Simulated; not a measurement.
# ScV2O8K3, r2SCAN: a self-consistent calculation at fixed positions

Program: an electronic-structure code (development build), plane waves with its own PAW datasets. The cell is strained, with displaced atoms. It was generated, and needn't be a real material.

## Input

Lengths are in Å, energies in eV and positions fractional. Keys for the starting density, mixing and convergence are left out.

```yaml
crystal:
  lattice:
    - [5.77037003, 0.05356738, -0.03654121]
    - [-2.83879427, 4.86181918, -0.02317515]
    - [-0.0473873, -0.06206235, 7.51629446]
  atoms:
    - { symbol: Sc, position: [0.00394273, 0.01817071, 0.49499383] }
    - { symbol: V, position: [0.67534269, 0.3291904, 0.75469907] }
    - { symbol: V, position: [0.33278546, 0.65887823, 0.25806535] }
    - { symbol: O, position: [0.67218613, 0.33868579, 0.96817906] }
    - { symbol: O, position: [0.33302115, 0.6677684, 0.02947563] }
    - { symbol: O, position: [0.36387241, 0.16683516, 0.66827568] }
    - { symbol: O, position: [0.82041498, 0.19631537, 0.66931473] }
    - { symbol: O, position: [0.84037464, 0.65522043, 0.66260256] }
    - { symbol: O, position: [0.16722976, 0.35361879, 0.32775001] }
    - { symbol: O, position: [0.15082839, 0.81962105, 0.33668837] }
    - { symbol: O, position: [0.64470362, 0.82217763, 0.33690186] }
    - { symbol: K, position: [0.65850606, 0.32801911, 0.31251883] }
    - { symbol: K, position: [0.32479551, 0.65773612, 0.68998791] }
    - { symbol: K, position: [0.98360144, 0.98664583, 0.99661212] }
kpoints:
  mp_grid: { grid: [4, 4, 3], shift: [0.0, 0.5, 0.5] }
magnetization:
  spin_polarized: false
scf:
  occupations: { method: gaussian, width: 0.2206 }
  lower_state_search: "off"
hamiltonian:
  pseudopotentials: { kind: paw }
  xc: r2scan
basis:
  ecutwfc: 500
```

## Result

- Free energy: -17166.9026 eV per cell, -1226.2073 eV per atom (its zero depends on the PAW datasets)
- Energy extrapolated to zero smearing: -17166.9026 eV per cell
- Valence electrons: 112
- k-points at the start of the run: 24
- Spin: not polarised

Electrons near each atom are the smooth valence density's integral over a sphere (radii in Å: Sc 1.40, V 1.40, O 0.95, K 1.40). The spheres may overlap, only waves up to 11 Å⁻¹ are summed, and the values aren't ionic charges.

| Atom | Electrons |
|---|---|
| Sc 1 | 9.73 |
| V 2 | 16.18 |
| V 3 | 15.24 |
| O 4 | 5.80 |
| O 5 | 5.66 |
| O 6 | 5.80 |
| O 7 | 6.01 |
| O 8 | 5.75 |
| O 9 | 5.91 |
| O 10 | 5.73 |
| O 11 | 5.82 |
| K 12 | 7.88 |
| K 13 | 7.89 |
| K 14 | 7.80 |

Long-wave Fourier components of the smooth valence density, as its integral over the cell times exp(-iG·r), in electrons:

| h k l | d, Å | Re | Im |
|---|---|---|---|
| 0 0 1 | 7.515 | -13.9 | 0.10 |
| 1 0 0 | 5.009 | -2.69 | 1.06 |
| 1 -1 0 | 4.928 | -5.98 | 0.08 |
| 0 1 0 | 4.888 | -5.31 | -0.72 |
| 1 0 -1 | 4.206 | 11.5 | 1.17 |
| 1 0 1 | 4.132 | -23.3 | 1.19 |
| 0 1 -1 | 4.129 | -22.9 | 0.24 |
| 1 -1 -1 | 4.125 | -23.0 | 2.59 |
| 1 -1 1 | 4.117 | 12.7 | -3.03 |
| 0 1 1 | 4.066 | 11.8 | 0.54 |
| 0 0 2 | 3.757 | -19.6 | 2.45 |
| 1 0 -2 | 3.034 | 18.3 | 0.52 |
| 0 1 -2 | 3.003 | 16.9 | 0.80 |
| 1 -1 -2 | 2.991 | 17.6 | -0.88 |

This state isn't known to be the ground state.
